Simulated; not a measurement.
# Ag4Se2, PBE: a self-consistent calculation at fixed positions

Program: an electronic-structure code (development build), plane waves with its own PAW datasets. The cell is a known structure type with other elements put in, then strained and with its atoms displaced. It was generated, and needn't be a real material.

## Input

Lengths are in Å, energies in eV and positions fractional. Keys for the starting density, mixing and convergence are left out.

```yaml
crystal:
  lattice:
    - [4.145438, 0.057368, 0.146014]
    - [0.093701, 6.9584, 0.032711]
    - [-1.106149, 0.01865, 8.087318]
  atoms:
    - { symbol: Ag, position: [0.536035, 0.012198, 0.479723] }
    - { symbol: Ag, position: [0.491814, 0.477793, 0.504257] }
    - { symbol: Se, position: [0.231597, 0.266995, 0.24072] }
    - { symbol: Se, position: [0.752535, 0.738147, 0.731531] }
    - { symbol: Ag, position: [0.872653, 0.38222, 0.847591] }
    - { symbol: Ag, position: [0.126885, 0.856552, 0.10339] }
kpoints:
  mp_grid: { grid: [4, 3, 3], shift: [0.5, 0.5, 0.0] }
magnetization:
  spin_polarized: false
scf:
  occupations: { method: cold, width: 0.0961 }
  lower_state_search: "off"
hamiltonian:
  pseudopotentials: { kind: paw }
  xc: pbe
basis:
  ecutwfc: 420
```

## Result

- Free energy: -41296.6897 eV per cell, -6882.7816 eV per atom (its zero depends on the PAW datasets)
- Energy extrapolated to zero smearing: -41296.6935 eV per cell
- Valence electrons: 108
- k-points at the start of the run: 18
- Spin: not polarised

Electrons near each atom are the smooth valence density's integral over a sphere (radii in Å: Ag 1.40, Se 1.40). The spheres may overlap, only waves up to 11 Å⁻¹ are summed, and the values aren't ionic charges.

| Atom | Electrons |
|---|---|
| Ag 1 | 17.78 |
| Ag 2 | 17.82 |
| Se 3 | 14.72 |
| Se 4 | 14.78 |
| Ag 5 | 17.78 |
| Ag 6 | 17.71 |

Long-wave Fourier components of the smooth valence density, as the integral over the cell of the density times exp(-iG·r), in electrons:

| h k l | d, Å | Re | Im |
|---|---|---|---|
| 0 0 1 | 8.121 | -12.0 | 1.92 |
| 0 1 0 | 6.956 | -4.64 | -1.81 |
| 0 1 1 | 5.304 | -10.0 | -13.2 |
| 0 1 -1 | 5.263 | 12.4 | 23.1 |
| 1 0 0 | 4.126 | -7.11 | 2.71 |
| 0 0 2 | 4.061 | 3.22 | -1.81 |
| 1 0 -1 | 3.838 | 81.6 | -9.25 |
| 1 1 0 | 3.593 | -9.98 | -6.61 |
| 1 0 1 | 3.537 | 3.37 | -4.45 |
| 0 1 2 | 3.519 | 28.5 | -10.1 |
| 1 -1 0 | 3.506 | 7.76 | -12.4 |
| 0 1 -2 | 3.495 | -13.2 | 16.7 |
| 0 2 0 | 3.478 | 1.86 | 29.8 |
| 1 1 -1 | 3.393 | -2.27 | -6.78 |

This state isn't known to be the ground state.
